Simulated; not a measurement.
# Li6Ag4Ge6, a composed functional: a self-consistent calculation at fixed positions

Program: an electronic-structure code (development build), plane waves with its own PAW datasets. The cell is a known structure type with other elements put in, at an estimated volume, with no exact symmetry. It was generated, and needn't be a real material.

## Input

Lengths are in Å, energies in eV and positions fractional. Keys for the starting density, mixing and convergence are left out.

```yaml
crystal:
  lattice:
    - [6.22999903, 0.17485359, 0.00444808]
    - [0.17485359, 6.26170139, 0.05334854]
    - [0.00447957, 0.05372945, 6.1913254]
  atoms:
    - { symbol: Li, position: [0.752024, 0.246156, 0.265916] }
    - { symbol: Li, position: [0.25368, 0.752073, 0.70714] }
    - { symbol: Ag, position: [0.016174, 0.998455, 0.012272] }
    - { symbol: Ag, position: [0.492239, 0.989183, 0.523605] }
    - { symbol: Ag, position: [0.481266, 0.507058, 0.00973] }
    - { symbol: Ag, position: [0.97004, 0.494592, 0.486574] }
    - { symbol: Ge, position: [0.248068, 0.248079, 0.26417] }
    - { symbol: Ge, position: [0.234723, 0.222252, 0.757194] }
    - { symbol: Ge, position: [0.748143, 0.764345, 0.753126] }
    - { symbol: Ge, position: [0.742856, 0.754358, 0.239539] }
    - { symbol: Li, position: [0.99414, 0.999752, 0.53119] }
    - { symbol: Li, position: [0.466478, 0.004426, 0.010308] }
    - { symbol: Li, position: [0.506709, 0.456538, 0.489967] }
    - { symbol: Li, position: [0.98561, 0.505196, 0.010554] }
    - { symbol: Ge, position: [0.260956, 0.749961, 0.295185] }
    - { symbol: Ge, position: [0.794898, 0.224802, 0.743956] }
kpoints:
  mp_grid: { grid: [3, 3, 3], shift: [0.0, 0.0, 0.0] }
magnetization:
  spin_polarized: false
scf:
  occupations: { method: tetrahedron }
  lower_state_search: "off"
hamiltonian:
  pseudopotentials: { kind: paw }
  xc: { exchange: { rpbe: 0.77, b88: 0.23 }, correlation: vwn5 }
basis:
  ecutwfc: 420
```

## Result

- Free energy: -57891.8071 eV per cell, -3618.2379 eV per atom (its zero depends on the PAW datasets)
- Valence electrons: 178
- k-points at the start of the run: 14
- Spin: not polarised

Electrons near each atom are the smooth valence density's integral over a sphere (radii in Å: Li 1.40, Ag 1.40, Ge 1.40). The spheres may overlap, only waves up to 11 Å⁻¹ are summed, and the values aren't ionic charges.

| Atom | Electrons |
|---|---|
| Li 1 | 2.80 |
| Li 2 | 2.90 |
| Ag 3 | 18.32 |
| Ag 4 | 18.39 |
| Ag 5 | 18.15 |
| Ag 6 | 18.32 |
| Ge 7 | 13.02 |
| Ge 8 | 13.06 |
| Ge 9 | 12.99 |
| Ge 10 | 12.99 |
| Li 11 | 3.12 |
| Li 12 | 2.92 |
| Li 13 | 2.85 |
| Li 14 | 2.82 |
| Ge 15 | 13.03 |
| Ge 16 | 13.06 |

Long-wave Fourier components of the smooth valence density, as its integral over the cell times exp(-iG·r), in electrons:

| h k l | d, Å | Re | Im |
|---|---|---|---|
| 0 1 0 | 6.254 | 5.98 | 1.13 |
| 1 0 0 | 6.223 | 3.06 | -1.90 |
| 0 0 1 | 6.191 | -4.20 | -0.78 |
| 1 1 0 | 4.540 | -18.0 | -10.5 |
| 0 1 1 | 4.438 | 17.9 | 7.61 |
| 1 0 1 | 4.390 | -17.4 | 0.67 |
| 1 0 -1 | 4.387 | 18.0 | -3.30 |
| 0 1 -1 | 4.362 | -17.6 | -9.05 |
| 1 -1 0 | 4.293 | 19.3 | 4.14 |
| 1 1 1 | 3.684 | 46.0 | 1.99 |
| 1 1 -1 | 3.639 | 41.3 | 5.29 |
| 1 -1 -1 | 3.546 | 55.7 | 3.70 |
| 1 -1 1 | 3.509 | 48.4 | 0.35 |
| 0 2 0 | 3.127 | -2.96 | -1.90 |

This state isn't known to be the ground state.
